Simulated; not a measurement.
# Sb2NiCe, PBE: a self-consistent calculation at fixed positions

Program: an electronic-structure code (development build), plane waves with its own PAW datasets. The cell is a crystal's, with a point defect. It was generated, and needn't be a real material.

## Input

Lengths are in Å, energies in eV and positions fractional. Keys for the starting density, mixing and convergence are left out.

```yaml
crystal:
  lattice:
    - [-0.021712, 4.123729, -0.006266]
    - [4.231547, -0.021712, 0.002745]
    - [2.101758, 2.058221, -4.811587]
  atoms:
    - { symbol: Sb, position: [0.392121, 0.353989, 0.248657] }
    - { symbol: Sb, position: [0.628237, 0.617564, 0.760613] }
    - { symbol: Ni, position: [0.270002, 0.76752, 0.49695] }
    - { symbol: Ce, position: [0.975798, 0.98117, 0.023295] }
kpoints:
  mp_grid: { grid: [5, 5, 4], shift: [0.5, 0.0, 0.0] }
magnetization:
  spin_polarized: false
scf:
  occupations: { method: fermi_dirac }
  lower_state_search: "off"
hamiltonian:
  pseudopotentials: { kind: paw }
  xc: pbe
basis:
  ecutwfc: 420
```

## Result

- Free energy: -25385.0657 eV per cell, -6346.2664 eV per atom (its zero depends on the PAW datasets)
- Energy extrapolated to zero smearing: -25384.9907 eV per cell
- Valence electrons: 60
- k-points at the start of the run: 51
- Spin: not polarised

Electrons near each atom are the smooth valence density's integral over a sphere (radii in Å: Sb 1.40, Ni 1.38, Ce 1.40). The spheres may overlap, only waves up to 11 Å⁻¹ are summed, and the values aren't ionic charges.

| Atom | Electrons |
|---|---|
| Sb 1 | 13.65 |
| Sb 2 | 13.62 |
| Ni 3 | 18.15 |
| Ce 4 | 9.45 |

Long-wave Fourier components of the smooth valence density, as the integral over the cell of the density times exp(-iG·r), in electrons:

| h k l | d, Å | Re | Im |
|---|---|---|---|
| 0 0 1 | 4.810 | -7.24 | -1.51 |
| 0 1 0 | 3.875 | -6.20 | 14.5 |
| 0 1 1 | 3.871 | -11.1 | -16.2 |
| 1 0 1 | 3.794 | -6.77 | 16.4 |
| 1 0 0 | 3.786 | -11.1 | -12.9 |
| 1 -1 0 | 2.969 | 8.14 | -2.31 |
| 1 1 1 | 2.938 | 8.50 | 3.41 |
| 0 1 -1 | 2.557 | 12.4 | -10.2 |
| 0 1 2 | 2.554 | 13.6 | 12.2 |
| 1 0 2 | 2.535 | 12.5 | -14.1 |
| 1 -1 1 | 2.530 | 14.9 | -0.18 |
| 1 0 -1 | 2.528 | 14.7 | 12.9 |
| 1 -1 -1 | 2.523 | 17.4 | -0.09 |
| 1 1 2 | 2.509 | 16.4 | -2.56 |

This state isn't known to be the ground state. Spin polarisation was switched off, and a magnetic state may lie much lower.
